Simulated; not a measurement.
# Fe2Se6P2, PBE: a self-consistent calculation at fixed positions

Program: an electronic-structure code (development build), plane waves with its own PAW datasets. The cell is a known structure type with other elements put in, at an estimated volume. It was generated, and needn't be a real material.

## Input

Lengths are in Å, energies in eV and positions fractional. Keys for the starting density, mixing and convergence are left out.

```yaml
crystal:
  lattice:
    - [6.268801, 0.0, 0.0]
    - [3.134401, -5.433666, 0.0]
    - [2.095957, 0.0, -6.787706]
  atoms:
    - { symbol: Fe, position: [0.333, 0.334, 0.0] }
    - { symbol: Fe, position: [0.667, 0.666, 0.0] }
    - { symbol: Se, position: [0.751, 0.0, 0.753] }
    - { symbol: Se, position: [0.249, 0.0, 0.247] }
    - { symbol: P, position: [0.057, 0.0, 0.829] }
    - { symbol: P, position: [0.943, 0.0, 0.171] }
    - { symbol: Se, position: [0.414, 0.668, 0.752] }
    - { symbol: Se, position: [0.918, 0.668, 0.248] }
    - { symbol: Se, position: [0.586, 0.332, 0.248] }
    - { symbol: Se, position: [0.082, 0.332, 0.752] }
kpoints:
  mp_grid: { grid: [4, 4, 3], shift: [0.0, 0.0, 0.0] }
magnetization:
  spin_polarized: false
scf:
  occupations: { method: cold, width: 0.1121 }
  lower_state_search: "off"
hamiltonian:
  pseudopotentials: { kind: paw }
  xc: pbe
basis:
  ecutwfc: 420
```

## Result

- Free energy: -43285.6005 eV per cell, -4328.5600 eV per atom (its zero depends on the PAW datasets)
- Energy extrapolated to zero smearing: -43285.6142 eV per cell
- Valence electrons: 138
- k-points at the start of the run: 17
- Spin: not polarised

Electrons near each atom are the smooth valence density's integral over a sphere (radii in Å: Fe 1.40, Se 1.40, P 1.39). The spheres may overlap, only waves up to 11 Å⁻¹ are summed, and the values aren't ionic charges.

| Atom | Electrons |
|---|---|
| Fe 1 | 15.24 |
| Fe 2 | 15.24 |
| Se 3 | 15.07 |
| Se 4 | 15.07 |
| P 5 | 5.25 |
| P 6 | 5.25 |
| Se 7 | 15.06 |
| Se 8 | 15.06 |
| Se 9 | 15.06 |
| Se 10 | 15.06 |

Long-wave Fourier components of the smooth valence density, as the integral over the cell of the density times exp(-iG·r), in electrons:

| h k l | d, Å | Re | Im |
|---|---|---|---|
| 0 0 1 | 6.788 | 34.8 | 0.00 |
| 0 1 0 | 5.434 | -6.89 | 0.00 |
| 1 0 0 | 5.246 | -7.10 | 0.00 |
| 1 1 0 | 5.246 | -7.10 | 0.00 |
| 1 0 1 | 4.793 | -8.69 | 0.00 |
| 1 1 1 | 4.793 | -8.69 | 0.00 |
| 0 1 1 | 4.242 | -10.5 | 0.00 |
| 0 1 -1 | 4.242 | -10.5 | 0.00 |
| 1 0 -1 | 3.712 | -12.1 | 0.00 |
| 1 1 -1 | 3.712 | -12.1 | 0.00 |
| 0 0 2 | 3.394 | -47.7 | 0.00 |
| 1 0 2 | 3.259 | -13.4 | 0.00 |
| 1 1 2 | 3.259 | -13.4 | 0.00 |
| 1 2 0 | 3.100 | 26.3 | 0.00 |

This state isn't known to be the ground state. Spin polarisation was switched off, and a magnetic state may lie much lower.
